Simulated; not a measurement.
# Sc4W6B4, r2SCAN: a self-consistent calculation at fixed positions

Program: an electronic-structure code (development build), plane waves with its own PAW datasets. The cell is a known structure type with other elements put in, at an estimated volume. It was generated, and needn't be a real material.

## Input

Lengths are in Å, energies in eV and positions fractional. Keys for the starting density, mixing and convergence are left out.

```yaml
crystal:
  lattice:
    - [6.004711, 0.0, 0.0]
    - [0.0, 8.209849, 0.0]
    - [0.0, 0.0, 3.813854]
  atoms:
    - { symbol: Sc, position: [0.391, 0.16984, 0.0] }
    - { symbol: Sc, position: [0.609, 0.83016, 0.0] }
    - { symbol: Sc, position: [0.891, 0.33016, 0.0] }
    - { symbol: Sc, position: [0.109, 0.66984, 0.0] }
    - { symbol: W, position: [0.19141, 0.41333, 0.5] }
    - { symbol: W, position: [0.80859, 0.58667, 0.5] }
    - { symbol: W, position: [0.69141, 0.08667, 0.5] }
    - { symbol: W, position: [0.30859, 0.91333, 0.5] }
    - { symbol: W, position: [0.0, 0.0, 0.0] }
    - { symbol: W, position: [0.5, 0.5, 0.0] }
    - { symbol: B, position: [0.0753, 0.1501, 0.5] }
    - { symbol: B, position: [0.9247, 0.8499, 0.5] }
    - { symbol: B, position: [0.5753, 0.3499, 0.5] }
    - { symbol: B, position: [0.4247, 0.6501, 0.5] }
kpoints:
  mp_grid: { grid: [3, 3, 5], shift: [0.0, 0.0, 0.0] }
magnetization:
  spin_polarized: false
scf:
  occupations: { method: tetrahedron }
  lower_state_search: "off"
hamiltonian:
  pseudopotentials: { kind: paw }
  xc: r2scan
basis:
  ecutwfc: 500
```

## Result

- Free energy: -71569.8583 eV per cell, -5112.1327 eV per atom (its zero depends on the PAW datasets)
- Valence electrons: 140
- k-points at the start of the run: 12
- Spin: not polarised

Electrons near each atom are the smooth valence density's integral over a sphere (radii in Å: Sc 1.40, W 1.40, B 1.15). The spheres may overlap, only waves up to 11 Å⁻¹ are summed, and the values aren't ionic charges.

| Atom | Electrons |
|---|---|
| Sc 1 | 10.00 |
| Sc 2 | 10.00 |
| Sc 3 | 10.00 |
| Sc 4 | 10.00 |
| W 5 | 12.78 |
| W 6 | 12.78 |
| W 7 | 12.78 |
| W 8 | 12.78 |
| W 9 | 12.91 |
| W 10 | 12.91 |
| B 11 | 3.03 |
| B 12 | 3.03 |
| B 13 | 3.03 |
| B 14 | 3.03 |

Long-wave Fourier components of the smooth valence density, as its integral over the cell times exp(-iG·r), in electrons:

| h k l | d, Å | Re | Im |
|---|---|---|---|
| 0 2 0 | 4.105 | 18.3 | 0.00 |
| 0 0 1 | 3.814 | 4.41 | 0.00 |
| 1 2 0 | 3.389 | 9.69 | 0.00 |
| 1 -2 0 | 3.389 | -9.69 | 0.00 |
| 2 0 0 | 3.002 | 1.23 | 0.00 |
| 1 1 1 | 2.997 | 11.5 | 0.00 |
| 1 1 -1 | 2.997 | 11.5 | 0.00 |
| 1 -1 1 | 2.997 | 11.5 | 0.00 |
| 1 -1 -1 | 2.997 | 11.5 | 0.00 |
| 2 1 0 | 2.820 | 7.85 | 0.00 |
| 2 -1 0 | 2.820 | -7.85 | 0.00 |
| 0 2 1 | 2.794 | -10.1 | 0.00 |
| 0 2 -1 | 2.794 | -10.1 | 0.00 |
| 1 2 1 | 2.533 | -29.3 | 0.00 |

This state isn't known to be the ground state.
